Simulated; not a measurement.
# Lu2Pb4, a composed functional: a self-consistent calculation at fixed positions

Program: an electronic-structure code (development build), plane waves with its own PAW datasets. The cell is a known structure type with other elements put in, at an estimated volume. It was generated, and needn't be a real material.

## Input

Lengths are in Å, energies in eV and positions fractional. Keys for the starting density, mixing and convergence are left out.

```yaml
crystal:
  lattice:
    - [-3.470229, 3.470229, 3.053864]
    - [3.470229, -3.470229, 3.053864]
    - [3.470229, 3.470229, -3.053864]
  atoms:
    - { symbol: Lu, position: [0.25, 0.25, 0.0] }
    - { symbol: Lu, position: [0.75, 0.75, 0.0] }
    - { symbol: Pb, position: [0.658, 0.158, 0.816] }
    - { symbol: Pb, position: [0.158, 0.342, 0.5] }
    - { symbol: Pb, position: [0.342, 0.842, 0.184] }
    - { symbol: Pb, position: [0.842, 0.658, 0.5] }
kpoints:
  mp_grid: { grid: [4, 4, 4], shift: [0.5, 0.5, 0.5] }
magnetization:
  spin_polarized: false
scf:
  occupations: { method: gaussian, width: 0.0107 }
  lower_state_search: "off"
hamiltonian:
  pseudopotentials: { kind: paw }
  xc: { exchange: { b88: 0.11, rpbe: 0.89 }, correlation: pbe }
basis:
  ecutwfc: 420
```

## Result

- Free energy: -77192.2659 eV per cell, -12865.3776 eV per atom (its zero depends on the PAW datasets)
- Energy extrapolated to zero smearing: -77192.2651 eV per cell
- Valence electrons: 106
- k-points at the start of the run: 11
- Spin: not polarised

Electrons near each atom are the smooth valence density's integral over a sphere (radii in Å: Lu 1.40, Pb 1.40). The spheres may overlap, only waves up to 11 Å⁻¹ are summed, and the values aren't ionic charges.

| Atom | Electrons |
|---|---|
| Lu 1 | 23.11 |
| Lu 2 | 23.11 |
| Pb 3 | 12.19 |
| Pb 4 | 12.19 |
| Pb 5 | 12.19 |
| Pb 6 | 12.19 |

Long-wave Fourier components of the smooth valence density, as its integral over the cell times exp(-iG·r), in electrons:

| h k l | d, Å | Re | Im |
|---|---|---|---|
| 0 0 1 | 4.908 | 29.6 | 0.00 |
| 1 -1 0 | 4.908 | 29.6 | 0.00 |
| 1 -1 1 | 3.470 | 23.2 | 0.00 |
| 1 -1 -1 | 3.470 | 23.2 | 0.00 |
| 1 1 -1 | 3.054 | -4.03 | 0.00 |
| 0 1 1 | 2.767 | 20.9 | 0.00 |
| 0 1 -2 | 2.767 | -20.9 | 0.00 |
| 1 0 1 | 2.767 | -20.9 | 0.00 |
| 1 0 -2 | 2.767 | 20.9 | 0.00 |
| 1 -2 0 | 2.767 | -20.9 | 0.00 |
| 1 -2 1 | 2.767 | 20.9 | 0.00 |
| 2 -1 0 | 2.767 | 20.9 | 0.00 |
| 2 -1 -1 | 2.767 | -20.9 | 0.00 |
| 0 2 -1 | 2.593 | -38.7 | 0.00 |

This state isn't known to be the ground state.
